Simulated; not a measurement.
# Dy2Rh4, r2SCAN +U: a self-consistent calculation at fixed positions

Program: an electronic-structure code (development build), plane waves with its own PAW datasets. The cell matches entry 1524290 of the Crystallography Open Database, at 1.033 times its volume per atom.

## Input

Lengths are in Å, energies in eV and positions fractional. Keys for the starting density, mixing and convergence are left out.

```yaml
crystal:
  lattice:
    - [0.0, 3.78231671, 3.78231671]
    - [3.78231671, 0.0, 3.78231671]
    - [3.78231671, 3.78231671, 0.0]
  atoms:
    - { symbol: Dy, position: [0.0, 0.0, 0.0], spin: 5.0 }
    - { symbol: Dy, position: [0.25, 0.25, 0.25], spin: 5.0 }
    - { symbol: Rh, position: [0.625, 0.625, 0.625], spin: 1.0 }
    - { symbol: Rh, position: [0.125, 0.625, 0.625], spin: 1.0 }
    - { symbol: Rh, position: [0.625, 0.625, 0.125], spin: 1.0 }
    - { symbol: Rh, position: [0.625, 0.125, 0.625], spin: 1.0 }
kpoints:
  mp_grid: { grid: [4, 4, 4], shift: [0.0, 0.0, 0.0] }
magnetization:
  spin_polarized: true
scf:
  occupations: { method: cold, width: 0.0258 }
hamiltonian:
  pseudopotentials: { kind: paw }
  xc: r2scan
  hubbard:
    projectors: atomic
    sites:
      - { species: Dy, l: f, u_eff: 4.25 }
      - { species: Rh, l: d, u_eff: 3.32 }
basis:
  ecutwfc: 500
```

## Result

- Free energy: -46894.9918 eV per cell, -7815.8320 eV per atom (its zero depends on the PAW datasets)
- Energy extrapolated to zero smearing: -46894.9921 eV per cell
- Valence electrons: 108
- k-points at the start of the run: 36 (the crystal's symmetry wasn't imposed)
- Spin: collinear
- Total spin moment of the cell: about 10.4 μB

Electrons near each atom are the smooth valence density's integral over a sphere (radii in Å: Dy 1.40, Rh 1.40). The spheres may overlap, only waves up to 11 Å⁻¹ are summed, and the values aren't ionic charges. The spin moments are the program's own, from other spheres that don't overlap.

| Atom | Electrons | Spin moment, μB |
|---|---|---|
| Dy 1 | 17.71 | 5.13 |
| Dy 2 | 17.71 | 5.13 |
| Rh 3 | 16.46 | -0.06 |
| Rh 4 | 16.46 | -0.06 |
| Rh 5 | 16.46 | -0.06 |
| Rh 6 | 16.46 | -0.05 |

Long-wave Fourier components of the smooth valence density, as its integral over the cell times exp(-iG·r), in electrons:

| h k l | d, Å | Re | Im |
|---|---|---|---|
| 0 0 1 | 4.367 | -3.80 | 3.80 |
| 0 1 0 | 4.367 | -3.80 | 3.80 |
| 1 0 0 | 4.367 | -3.80 | 3.80 |
| 1 1 1 | 4.367 | -3.80 | -3.80 |
| 0 1 -1 | 2.675 | 22.7 | 0.00 |
| 1 0 -1 | 2.675 | 22.6 | 0.00 |
| 1 1 2 | 2.675 | 22.6 | 0.00 |
| 1 2 1 | 2.675 | 22.7 | 0.00 |
| 1 -1 0 | 2.675 | 22.7 | 0.00 |
| 2 1 1 | 2.675 | 22.6 | 0.00 |
| 0 1 2 | 2.281 | 21.3 | 21.3 |
| 0 2 1 | 2.281 | 21.3 | 21.3 |
| 1 0 2 | 2.281 | 21.3 | 21.3 |
| 1 1 -1 | 2.281 | 21.3 | -21.3 |

This state isn't known to be the ground state. An open f shell has many self-consistent states, and a run often ends in a higher one.
